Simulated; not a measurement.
# DyRu2Si2, revPBE: a self-consistent calculation at fixed positions

Program: an electronic-structure code (development build), plane waves with its own PAW datasets. The cell matches entry 1527149 of the Crystallography Open Database, at 0.963 times its volume per atom.

## Input

Lengths are in Å, energies in eV and positions fractional. Keys for the starting density, mixing and convergence are left out.

```yaml
crystal:
  lattice:
    - [-2.03934907, 2.03934907, 4.64049412]
    - [2.03934907, -2.03934907, 4.64049412]
    - [2.03934907, 2.03934907, -4.64049412]
  atoms:
    - { symbol: Dy, position: [0.0, 0.0, 0.0] }
    - { symbol: Ru, position: [0.75, 0.25, 0.5] }
    - { symbol: Ru, position: [0.25, 0.75, 0.5] }
    - { symbol: Si, position: [0.354, 0.354, 0.0] }
    - { symbol: Si, position: [0.646, 0.646, 0.0] }
kpoints:
  mp_grid: { grid: [5, 5, 6], shift: [0.5, 0.5, 0.0] }
magnetization:
  spin_polarized: true
scf:
  occupations: { method: fermi_dirac }
hamiltonian:
  pseudopotentials: { kind: paw }
  xc: revpbe
basis:
  ecutwfc: 420
```

## Result

- Free energy: -23660.6302 eV per cell, -4732.1260 eV per atom (its zero depends on the PAW datasets)
- Energy extrapolated to zero smearing: -23660.5395 eV per cell
- Valence electrons: 60
- k-points at the start of the run: 76 (the crystal's symmetry wasn't imposed)
- Spin: collinear
- Total spin moment of the cell: about 4.8 μB

Electrons near each atom are the smooth valence density's integral over a sphere (radii in Å: Dy 1.40, Ru 1.40, Si 1.40). The spheres may overlap, only waves up to 11 Å⁻¹ are summed, and the values aren't ionic charges. The spin moments are the program's own, from other spheres that don't overlap.

| Atom | Electrons | Spin moment, μB |
|---|---|---|
| Dy 1 | 17.85 | 4.73 |
| Ru 2 | 15.87 | 0.01 |
| Ru 3 | 15.87 | 0.01 |
| Si 4 | 4.44 | 0.00 |
| Si 5 | 4.44 | 0.00 |

Long-wave Fourier components of the smooth valence density, as its integral over the cell times exp(-iG·r), in electrons:

| h k l | d, Å | Re | Im |
|---|---|---|---|
| 1 1 -1 | 4.641 | -11.0 | 0.00 |
| 0 1 0 | 3.734 | 12.3 | 0.00 |
| 0 1 -1 | 3.734 | 12.3 | 0.00 |
| 1 0 0 | 3.734 | 12.3 | 0.00 |
| 1 0 -1 | 3.734 | 12.3 | 0.00 |
| 0 0 1 | 2.884 | -4.57 | 0.00 |
| 1 -1 0 | 2.884 | -4.57 | 0.00 |
| 1 2 -2 | 2.465 | 11.7 | 0.00 |
| 1 2 -1 | 2.465 | 11.7 | 0.00 |
| 2 1 -2 | 2.465 | 11.7 | 0.00 |
| 2 1 -1 | 2.465 | 11.7 | 0.00 |
| 0 2 -1 | 2.450 | 25.9 | 0.00 |
| 1 1 0 | 2.450 | 25.9 | 0.00 |
| 1 1 -2 | 2.450 | 25.9 | 0.00 |

This state isn't known to be the ground state. An open f shell has many self-consistent states, and a run often ends in a higher one.
